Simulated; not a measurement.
# Fe4Na4O8, PBE: a self-consistent calculation at fixed positions

Program: an electronic-structure code (development build), plane waves with its own PAW datasets. The cell matches entry 1008927 of the Crystallography Open Database, at 1.021 times its volume per atom.

## Input

Lengths are in Å, energies in eV and positions fractional. Keys for the starting density, mixing and convergence are left out.

```yaml
crystal:
  lattice:
    - [5.71170725, 0.0, 0.0]
    - [0.0, 7.18595609, 0.0]
    - [0.0, 0.0, 5.41464208]
  atoms:
    - { symbol: Fe, position: [0.062, 0.13, 0.0] }
    - { symbol: Fe, position: [0.938, 0.87, 0.5] }
    - { symbol: Fe, position: [0.438, 0.63, 0.5] }
    - { symbol: Fe, position: [0.562, 0.37, 0.0] }
    - { symbol: Na, position: [0.416, 0.151, 0.489] }
    - { symbol: Na, position: [0.584, 0.849, 0.989] }
    - { symbol: Na, position: [0.084, 0.651, 0.989] }
    - { symbol: Na, position: [0.916, 0.349, 0.489] }
    - { symbol: O, position: [0.043, 0.084, 0.339] }
    - { symbol: O, position: [0.957, 0.916, 0.839] }
    - { symbol: O, position: [0.457, 0.584, 0.839] }
    - { symbol: O, position: [0.543, 0.416, 0.339] }
    - { symbol: O, position: [0.38, 0.153, 0.927] }
    - { symbol: O, position: [0.62, 0.847, 0.427] }
    - { symbol: O, position: [0.12, 0.653, 0.427] }
    - { symbol: O, position: [0.88, 0.347, 0.927] }
kpoints:
  mp_grid: { grid: [3, 3, 4], shift: [0.5, 0.5, 0.0] }
magnetization:
  spin_polarized: true
scf:
  occupations: { method: gaussian, width: 0.0304 }
hamiltonian:
  pseudopotentials: { kind: paw }
  xc: pbe
basis:
  ecutwfc: 420
```

## Result

- Free energy: -28411.3920 eV per cell, -1775.7120 eV per atom (its zero depends on the PAW datasets)
- Energy extrapolated to zero smearing: -28411.3920 eV per cell
- Valence electrons: 148
- k-points at the start of the run: 19 (the crystal's symmetry wasn't imposed)
- Spin: collinear
- Total spin moment of the cell: about 0.0 μB

Electrons near each atom are the smooth valence density's integral over a sphere (radii in Å: Fe 1.40, Na 1.40, O 0.95). The spheres may overlap, only waves up to 11 Å⁻¹ are summed, and the values aren't ionic charges. The spin moments are the program's own, from other spheres that don't overlap.

| Atom | Electrons | Spin moment, μB |
|---|---|---|
| Fe 1 | 16.31 | -3.25 |
| Fe 2 | 16.31 | 3.25 |
| Fe 3 | 16.31 | -3.25 |
| Fe 4 | 16.31 | 3.25 |
| Na 5 | 8.41 | 0.00 |
| Na 6 | 8.41 | 0.00 |
| Na 7 | 8.41 | 0.00 |
| Na 8 | 8.41 | 0.00 |
| O 9 | 5.70 | 0.00 |
| O 10 | 5.70 | 0.00 |
| O 11 | 5.70 | 0.00 |
| O 12 | 5.70 | 0.00 |
| O 13 | 5.66 | -0.02 |
| O 14 | 5.66 | 0.02 |
| O 15 | 5.66 | -0.02 |
| O 16 | 5.66 | 0.02 |

Long-wave Fourier components of the smooth valence density, as its integral over the cell times exp(-iG·r), in electrons:

| h k l | d, Å | Re | Im |
|---|---|---|---|
| 1 1 0 | 4.471 | 27.3 | 0.00 |
| 1 -1 0 | 4.471 | 27.3 | 0.00 |
| 0 1 1 | 4.324 | -3.09 | -23.9 |
| 0 1 -1 | 4.324 | 3.09 | -23.9 |
| 0 2 0 | 3.593 | -9.18 | 0.00 |
| 1 1 1 | 3.448 | -1.03 | -8.73 |
| 1 1 -1 | 3.448 | 1.03 | -8.73 |
| 1 -1 1 | 3.448 | -1.03 | -8.72 |
| 1 -1 -1 | 3.448 | 1.03 | -8.73 |
| 1 2 0 | 3.041 | -46.0 | 0.00 |
| 1 -2 0 | 3.041 | 46.0 | 0.00 |
| 2 0 0 | 2.856 | 60.1 | 0.00 |
| 0 0 2 | 2.707 | 70.4 | 32.1 |
| 2 1 0 | 2.654 | 5.86 | 0.00 |

This state isn't known to be the ground state.
